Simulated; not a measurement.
# K2Rh2Sb2, r2SCAN0: a self-consistent calculation at fixed positions

Program: an electronic-structure code (development build), plane waves with its own PAW datasets. The cell is a known structure type with other elements put in, then strained and with its atoms displaced. It was generated, and needn't be a real material.

## Input

Lengths are in Å, energies in eV and positions fractional. Keys for the starting density, mixing and convergence are left out.

```yaml
crystal:
  lattice:
    - [4.557218, 0.00017, 0.000312]
    - [-2.278462, 3.946877, -1.2e-05]
    - [0.000722, 0.000386, 10.54066]
  atoms:
    - { symbol: K, position: [0.992606, 0.031549, 0.031063] }
    - { symbol: K, position: [0.061489, 0.011571, 0.48608] }
    - { symbol: Rh, position: [0.308185, 0.654322, 0.784187] }
    - { symbol: Rh, position: [0.713739, 0.336043, 0.234355] }
    - { symbol: Sb, position: [0.436002, 0.77827, 0.203999] }
    - { symbol: Sb, position: [0.617895, 0.320159, 0.782421] }
kpoints:
  mp_grid: { grid: [3, 3, 1], shift: [0, 0, 0] }
magnetization:
  spin_polarized: false
scf:
  occupations: { method: fermi_dirac }
hamiltonian:
  pseudopotentials: { kind: paw }
  xc: r2scan0
basis:
  ecutwfc: 500
```

## Result

The hybrid ran on the mesh above. Its free energy and density were then corrected to a 5×5×2 mesh, by adding the change that an r2SCAN run showed between the two meshes.

- Free energy: -28909.5707 eV per cell, -4818.2618 eV per atom (its zero depends on the PAW datasets)
- Valence electrons: 82
- k-points at the start of the run: 5
- Spin: not polarised

Electrons near each atom are the smooth valence density's integral over a sphere (radii in Å: K 1.40, Rh 1.40, Sb 1.40). The spheres may overlap, only waves up to 11 Å⁻¹ are summed, and the values aren't ionic charges.

| Atom | Electrons |
|---|---|
| K 1 | 7.92 |
| K 2 | 7.80 |
| Rh 3 | 16.19 |
| Rh 4 | 16.40 |
| Sb 5 | 13.35 |
| Sb 6 | 13.08 |

Long-wave Fourier components of the smooth valence density, as its integral over the cell times exp(-iG·r), in electrons:

| h k l | d, Å | Re | Im |
|---|---|---|---|
| 0 0 1 | 10.541 | 12.0 | -2.39 |
| 0 0 2 | 5.270 | -35.7 | -0.14 |
| 0 1 0 | 3.947 | -4.38 | -1.32 |
| 1 0 0 | 3.947 | -13.5 | 1.49 |
| 1 -1 0 | 3.947 | -13.9 | 0.07 |
| 1 0 1 | 3.696 | 7.60 | -0.02 |
| 0 1 1 | 3.696 | -5.02 | -6.83 |
| 0 1 -1 | 3.696 | -0.44 | 9.69 |
| 1 -1 1 | 3.696 | -5.26 | 7.92 |
| 1 0 -1 | 3.696 | -17.8 | 2.94 |
| 1 -1 -1 | 3.696 | -3.88 | 2.14 |
| 0 0 3 | 3.514 | -24.7 | -4.44 |
| 1 0 2 | 3.159 | 31.7 | -6.00 |
| 0 1 2 | 3.159 | 25.7 | -5.13 |

This state isn't known to be the ground state.
